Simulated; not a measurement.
# Nb2, PBE: a self-consistent calculation at fixed positions

Program: an electronic-structure code (development build), plane waves with its own PAW datasets. The system is an isolated atom, molecule or cluster in a periodic box.

## Input

Lengths are in Å, energies in eV and positions fractional. Keys for the starting density, mixing and convergence are left out.

```yaml
crystal:
  lattice:
    - [10.338961, 0.0, 0.0]
    - [0.0, 10.232043, 0.0]
    - [0.0, 0.0, 12.091887]
  atoms:
    - { symbol: Nb, position: [0.22586, 0.085049, 0.854592] }
    - { symbol: Nb, position: [0.116735, 0.285041, 0.533795] }
kpoints:
  mp_grid: { grid: [1, 1, 1], shift: [0.0, 0.0, 0.0] }
magnetization:
  spin_polarized: false
scf:
  occupations: { method: fermi_dirac }
  lower_state_search: "off"
hamiltonian:
  pseudopotentials: { kind: paw }
  xc: pbe
basis:
  ecutwfc: 420
```

## Result

- Free energy: -9087.1891 eV per cell, -4543.5946 eV per atom (its zero depends on the PAW datasets)
- Energy extrapolated to zero smearing: -9086.5629 eV per cell
- Valence electrons: 26
- k-points at the start of the run: 1
- Spin: not polarised

Electrons near each atom are the smooth valence density's integral over a sphere (radii in Å: Nb 1.40). The spheres may overlap, only waves up to 11 Å⁻¹ are summed, and the values aren't ionic charges.

| Atom | Electrons |
|---|---|
| Nb 1 | 10.85 |
| Nb 2 | 10.85 |

Long-wave Fourier components of the smooth valence density, as its integral over the cell times exp(-iG·r), in electrons:

| h k l | d, Å | Re | Im |
|---|---|---|---|
| 0 0 1 | 12.092 | -4.55 | 12.4 |
| 1 0 0 | 10.339 | 10.8 | -20.0 |
| 0 1 0 | 10.232 | 7.76 | -18.0 |
| 1 0 1 | 7.858 | 3.43 | 3.86 |
| 1 0 -1 | 7.858 | -17.9 | -2.60 |
| 0 1 1 | 7.811 | 15.5 | 14.7 |
| 0 1 -1 | 7.811 | 1.32 | 0.08 |
| 1 1 0 | 7.273 | -13.4 | -17.0 |
| 1 -1 0 | 7.273 | 12.8 | 1.11 |
| 1 1 1 | 6.232 | 15.4 | -5.05 |
| 1 1 -1 | 6.232 | -3.15 | 5.12 |
| 1 -1 1 | 6.232 | 3.55 | -7.60 |
| 1 -1 -1 | 6.232 | -5.61 | -20.7 |
| 0 0 2 | 6.046 | 6.89 | 5.82 |

This state isn't known to be the ground state.
